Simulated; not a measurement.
# Re2, r2SCAN: a self-consistent calculation at fixed positions

Program: an electronic-structure code (development build), plane waves with its own PAW datasets. The cell is a known structure type with other elements put in, then strained and with its atoms displaced. It was generated, and needn't be a real material.

## Input

Lengths are in Å, energies in eV and positions fractional. Keys for the starting density, mixing and convergence are left out.

```yaml
crystal:
  lattice:
    - [1.377764, 2.359645, -0.004717]
    - [-1.360209, 2.349509, -0.032943]
    - [0.044668, -0.034408, 4.294456]
  atoms:
    - { symbol: Re, position: [0.358857, 0.329308, 0.248487] }
    - { symbol: Re, position: [0.658605, 0.614379, 0.744479] }
kpoints:
  mp_grid: { grid: [7, 7, 4], shift: [0.0, 0.5, 0.5] }
magnetization:
  spin_polarized: false
scf:
  occupations: { method: fermi_dirac }
  lower_state_search: "off"
hamiltonian:
  pseudopotentials: { kind: paw }
  xc: r2scan
basis:
  ecutwfc: 500
```

## Result

- Free energy: -21761.3582 eV per cell, -10880.6791 eV per atom (its zero depends on the PAW datasets)
- Energy extrapolated to zero smearing: -21761.3300 eV per cell
- Valence electrons: 30
- k-points at the start of the run: 98
- Spin: not polarised

Electrons near each atom are the smooth valence density's integral over a sphere (radii in Å: Re 1.40). The spheres may overlap, only waves up to 11 Å⁻¹ are summed, and the values aren't ionic charges.

| Atom | Electrons |
|---|---|
| Re 1 | 14.23 |
| Re 2 | 14.23 |

Long-wave Fourier components of the smooth valence density, as its integral over the cell times exp(-iG·r), in electrons:

| h k l | d, Å | Re | Im |
|---|---|---|---|
| 0 0 1 | 4.293 | -0.28 | -0.01 |
| 1 0 0 | 2.374 | -7.18 | 0.39 |
| 0 1 0 | 2.359 | -7.43 | -1.33 |
| 1 1 0 | 2.354 | -3.10 | -0.38 |
| 0 0 2 | 2.147 | -10.3 | -0.45 |
| 0 1 -1 | 2.090 | 7.68 | 1.20 |
| 1 0 1 | 2.087 | -7.84 | 0.26 |
| 1 1 -1 | 2.079 | -9.28 | -0.93 |
| 1 0 -1 | 2.069 | 7.85 | -0.60 |
| 1 1 1 | 2.050 | 9.05 | 1.31 |
| 0 1 1 | 2.045 | -7.13 | -1.44 |
| 0 1 -2 | 1.609 | 3.31 | 0.44 |
| 1 0 2 | 1.600 | 3.30 | -0.04 |
| 1 1 -2 | 1.599 | 1.61 | 0.13 |

This state isn't known to be the ground state.
